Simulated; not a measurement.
# Cs2Cr2Cl6, a composed functional: a self-consistent calculation at fixed positions

Program: an electronic-structure code (development build), plane waves with its own PAW datasets. The cell is a slab in vacuum. It was generated, and needn't be a real material.

## Input

Lengths are in Å, energies in eV and positions fractional. Keys for the starting density, mixing and convergence are left out.

```yaml
crystal:
  lattice:
    - [7.399169, 0.0, 0.0]
    - [3.677504, -6.394063, 0.0]
    - [0.0, 0.0, 16.459137]
  atoms:
    - { symbol: Cs, position: [0.321569, 0.310414, 0.035518], spin: 0.0 }
    - { symbol: Cs, position: [0.659417, 0.665847, 0.247187], spin: 0.0 }
    - { symbol: Cr, position: [0.008026, 0.009753, 0.159704], spin: 3.0 }
    - { symbol: Cr, position: [0.958783, 0.035468, 0.341518], spin: -3.0 }
    - { symbol: Cl, position: [0.691666, 0.153714, 0.239101], spin: 0.0 }
    - { symbol: Cl, position: [0.863202, 0.249846, 0.076363], spin: 0.0 }
    - { symbol: Cl, position: [0.181419, 0.099821, 0.215928], spin: 0.0 }
    - { symbol: Cl, position: [0.286698, 0.896382, 0.054787], spin: 0.0 }
    - { symbol: Cl, position: [0.119489, 0.689522, 0.240305], spin: 0.0 }
    - { symbol: Cl, position: [0.835818, 0.878264, 0.073349], spin: 0.0 }
kpoints:
  mp_grid: { grid: [3, 3, 1], shift: [0.5, 0.0, 0.0] }
magnetization:
  spin_polarized: true
scf:
  occupations: { method: fermi_dirac, width: 0.1487 }
hamiltonian:
  pseudopotentials: { kind: paw }
  xc: { exchange: rpbe, correlation: vwn5 }
basis:
  ecutwfc: 420
```

## Result

- Free energy: -24924.8094 eV per cell, -2492.4809 eV per atom (its zero depends on the PAW datasets)
- Energy extrapolated to zero smearing: -24924.7203 eV per cell
- Valence electrons: 88
- k-points at the start of the run: 5
- Spin: collinear
- Total spin moment of the cell: about -2.1 μB

Electrons near each atom are the smooth valence density's integral over a sphere (radii in Å: Cs 1.40, Cr 1.40, Cl 1.28). The spheres may overlap, only waves up to 11 Å⁻¹ are summed, and the values aren't ionic charges. The spin moments are the program's own, from other spheres that don't overlap.

| Atom | Electrons | Spin moment, μB |
|---|---|---|
| Cs 1 | 6.69 | 0.00 |
| Cs 2 | 6.69 | 0.00 |
| Cr 3 | 14.06 | 2.18 |
| Cr 4 | 12.83 | -3.86 |
| Cl 5 | 6.29 | -0.01 |
| Cl 6 | 6.40 | 0.03 |
| Cl 7 | 6.54 | 0.03 |
| Cl 8 | 6.24 | -0.04 |
| Cl 9 | 6.26 | -0.02 |
| Cl 10 | 6.27 | -0.01 |

Long-wave Fourier components of the smooth valence density, as its integral over the cell times exp(-iG·r), in electrons:

| h k l | d, Å | Re | Im |
|---|---|---|---|
| 0 0 1 | 16.459 | 29.7 | -62.6 |
| 0 0 2 | 8.230 | -17.5 | -22.5 |
| 1 0 0 | 6.414 | 28.6 | 2.19 |
| 1 1 0 | 6.395 | 27.5 | -0.73 |
| 0 1 0 | 6.394 | 34.2 | -4.89 |
| 1 0 1 | 5.976 | 7.82 | -29.1 |
| 1 0 -1 | 5.976 | -1.96 | 18.1 |
| 1 1 1 | 5.961 | -0.84 | -23.8 |
| 1 1 -1 | 5.961 | 2.46 | 22.9 |
| 0 1 1 | 5.960 | 6.13 | -29.3 |
| 0 1 -1 | 5.960 | 8.38 | 22.6 |
| 0 0 3 | 5.486 | 3.94 | -1.52 |
| 1 0 2 | 5.059 | -13.5 | -10.8 |
| 1 0 -2 | 5.059 | -6.75 | -1.57 |

This state isn't known to be the ground state.
